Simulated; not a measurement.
# Ba2BeNiO6, PBE: a self-consistent calculation at fixed positions

Program: an electronic-structure code (development build), plane waves with its own PAW datasets. The cell is a known structure type with other elements put in, at an estimated volume. It was generated, and needn't be a real material.

## Input

Lengths are in Å, energies in eV and positions fractional. Keys for the starting density, mixing and convergence are left out.

```yaml
crystal:
  lattice:
    - [0.0, 3.934951, 3.934951]
    - [3.934951, 0.0, 3.934951]
    - [3.934951, 3.934951, 0.0]
  atoms:
    - { symbol: Ba, position: [0.25, 0.25, 0.25] }
    - { symbol: Ba, position: [0.75, 0.75, 0.75] }
    - { symbol: Be, position: [0.0, 0.0, 0.0] }
    - { symbol: Ni, position: [0.5, 0.5, 0.5] }
    - { symbol: O, position: [0.753, 0.247, 0.247] }
    - { symbol: O, position: [0.247, 0.753, 0.247] }
    - { symbol: O, position: [0.247, 0.753, 0.753] }
    - { symbol: O, position: [0.753, 0.247, 0.753] }
    - { symbol: O, position: [0.247, 0.247, 0.753] }
    - { symbol: O, position: [0.753, 0.753, 0.247] }
kpoints:
  mp_grid: { grid: [4, 4, 4], shift: [0.0, 0.0, 0.0] }
magnetization:
  spin_polarized: false
scf:
  occupations: { method: fermi_dirac }
  lower_state_search: "off"
hamiltonian:
  pseudopotentials: { kind: paw }
  xc: pbe
basis:
  ecutwfc: 420
```

## Result

- Free energy: -21236.8606 eV per cell, -2123.6861 eV per atom (its zero depends on the PAW datasets)
- Energy extrapolated to zero smearing: -21236.6680 eV per cell
- Valence electrons: 76
- k-points at the start of the run: 8
- Spin: not polarised

Electrons near each atom are the smooth valence density's integral over a sphere (radii in Å: Ba 1.40, Be 1.31, Ni 1.38, O 0.95). The spheres may overlap, only waves up to 11 Å⁻¹ are summed, and the values aren't ionic charges.

| Atom | Electrons |
|---|---|
| Ba 1 | 7.45 |
| Ba 2 | 7.45 |
| Be 3 | 2.19 |
| Ni 4 | 18.05 |
| O 5 | 5.54 |
| O 6 | 5.54 |
| O 7 | 5.54 |
| O 8 | 5.54 |
| O 9 | 5.54 |
| O 10 | 5.54 |

Long-wave Fourier components of the smooth valence density, as its integral over the cell times exp(-iG·r), in electrons:

| h k l | d, Å | Re | Im |
|---|---|---|---|
| 0 0 1 | 4.544 | -13.9 | 0.00 |
| 0 1 0 | 4.544 | -13.9 | 0.00 |
| 1 0 0 | 4.544 | -13.9 | 0.00 |
| 1 1 1 | 4.544 | -13.9 | 0.00 |
| 0 1 1 | 3.935 | 15.4 | 0.00 |
| 1 0 1 | 3.935 | 15.4 | 0.00 |
| 1 1 0 | 3.935 | 15.4 | 0.00 |
| 0 1 -1 | 2.782 | 10.6 | 0.00 |
| 1 0 -1 | 2.782 | 10.6 | 0.00 |
| 1 1 2 | 2.782 | 10.6 | 0.00 |
| 1 2 1 | 2.782 | 10.6 | 0.00 |
| 1 -1 0 | 2.782 | 10.6 | 0.00 |
| 2 1 1 | 2.782 | 10.6 | 0.00 |
| 0 1 2 | 2.373 | -11.8 | 0.00 |

This state isn't known to be the ground state.
